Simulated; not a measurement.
# Fe2Ti2O6, PBE +U: a self-consistent calculation at fixed positions

Program: an electronic-structure code (development build), plane waves with its own PAW datasets. The cell matches entry 9000911 of the Crystallography Open Database, at 1.026 times its volume per atom.

## Input

Lengths are in Å, energies in eV and positions fractional. Keys for the starting density, mixing and convergence are left out.

```yaml
crystal:
  lattice:
    - [2.56618625, 1.48158944, 4.73790122]
    - [-2.56618625, 1.48158944, 4.73790122]
    - [0.0, -2.96317887, 4.73790122]
  atoms:
    - { symbol: Fe, position: [0.35542, 0.35542, 0.35542], spin: 4.0 }
    - { symbol: Fe, position: [0.64458, 0.64458, 0.64458], spin: 4.0 }
    - { symbol: Ti, position: [0.14645, 0.14645, 0.14645], spin: 1.0 }
    - { symbol: Ti, position: [0.85355, 0.85355, 0.85355], spin: 1.0 }
    - { symbol: O, position: [0.5623, 0.95085, 0.2214] }
    - { symbol: O, position: [0.2214, 0.5623, 0.95085] }
    - { symbol: O, position: [0.95085, 0.2214, 0.5623] }
    - { symbol: O, position: [0.4377, 0.04915, 0.7786] }
    - { symbol: O, position: [0.7786, 0.4377, 0.04915] }
    - { symbol: O, position: [0.04915, 0.7786, 0.4377] }
kpoints:
  mp_grid: { grid: [4, 4, 4], shift: [0.0, 0.0, 0.0] }
magnetization:
  spin_polarized: true
scf:
  occupations: { method: fermi_dirac, width: 0.0475 }
hamiltonian:
  pseudopotentials: { kind: paw }
  xc: pbe
  hubbard:
    projectors: all-electron-ortho-atomic
    sites:
      - { species: Fe, l: d, u_eff: 2.34 }
      - { species: Ti, l: d, u_eff: 3.42 }
basis:
  ecutwfc: 420
```

## Result

- Free energy: -17364.7311 eV per cell, -1736.4731 eV per atom (its zero depends on the PAW datasets)
- Energy extrapolated to zero smearing: -17364.7311 eV per cell
- Valence electrons: 92
- k-points at the start of the run: 36 (the crystal's symmetry wasn't imposed)
- Spin: collinear
- Total spin moment of the cell: about 8.0 μB

Electrons near each atom are the smooth valence density's integral over a sphere (radii in Å: Fe 1.40, Ti 1.40, O 0.95). The spheres may overlap, only waves up to 11 Å⁻¹ are summed, and the values aren't ionic charges. The spin moments are the program's own, from other spheres that don't overlap.

| Atom | Electrons | Spin moment, μB |
|---|---|---|
| Fe 1 | 15.32 | 3.39 |
| Fe 2 | 15.33 | 3.39 |
| Ti 3 | 11.84 | 0.07 |
| Ti 4 | 11.84 | 0.07 |
| O 5 | 5.75 | 0.05 |
| O 6 | 5.75 | 0.05 |
| O 7 | 5.76 | 0.06 |
| O 8 | 5.75 | 0.05 |
| O 9 | 5.76 | 0.06 |
| O 10 | 5.75 | 0.04 |

Long-wave Fourier components of the smooth valence density, as its integral over the cell times exp(-iG·r), in electrons:

| h k l | d, Å | Re | Im |
|---|---|---|---|
| 1 1 1 | 4.738 | 4.40 | 0.00 |
| 0 0 1 | 4.242 | -3.24 | 0.03 |
| 0 1 0 | 4.242 | -3.22 | 0.01 |
| 1 0 0 | 4.242 | -3.25 | -0.04 |
| 1 1 0 | 3.768 | -13.7 | 0.04 |
| 0 1 1 | 3.768 | -13.7 | -0.06 |
| 1 0 1 | 3.768 | -13.7 | 0.02 |
| 1 1 2 | 2.776 | -28.2 | 0.06 |
| 1 2 1 | 2.776 | -28.2 | 0.03 |
| 2 1 1 | 2.776 | -28.2 | -0.07 |
| 0 1 -1 | 2.566 | 21.4 | 0.00 |
| 1 0 -1 | 2.566 | 21.5 | 0.01 |
| 1 -1 0 | 2.566 | 21.5 | 0.01 |
| 2 2 1 | 2.395 | 0.92 | 0.10 |

This state isn't known to be the ground state.
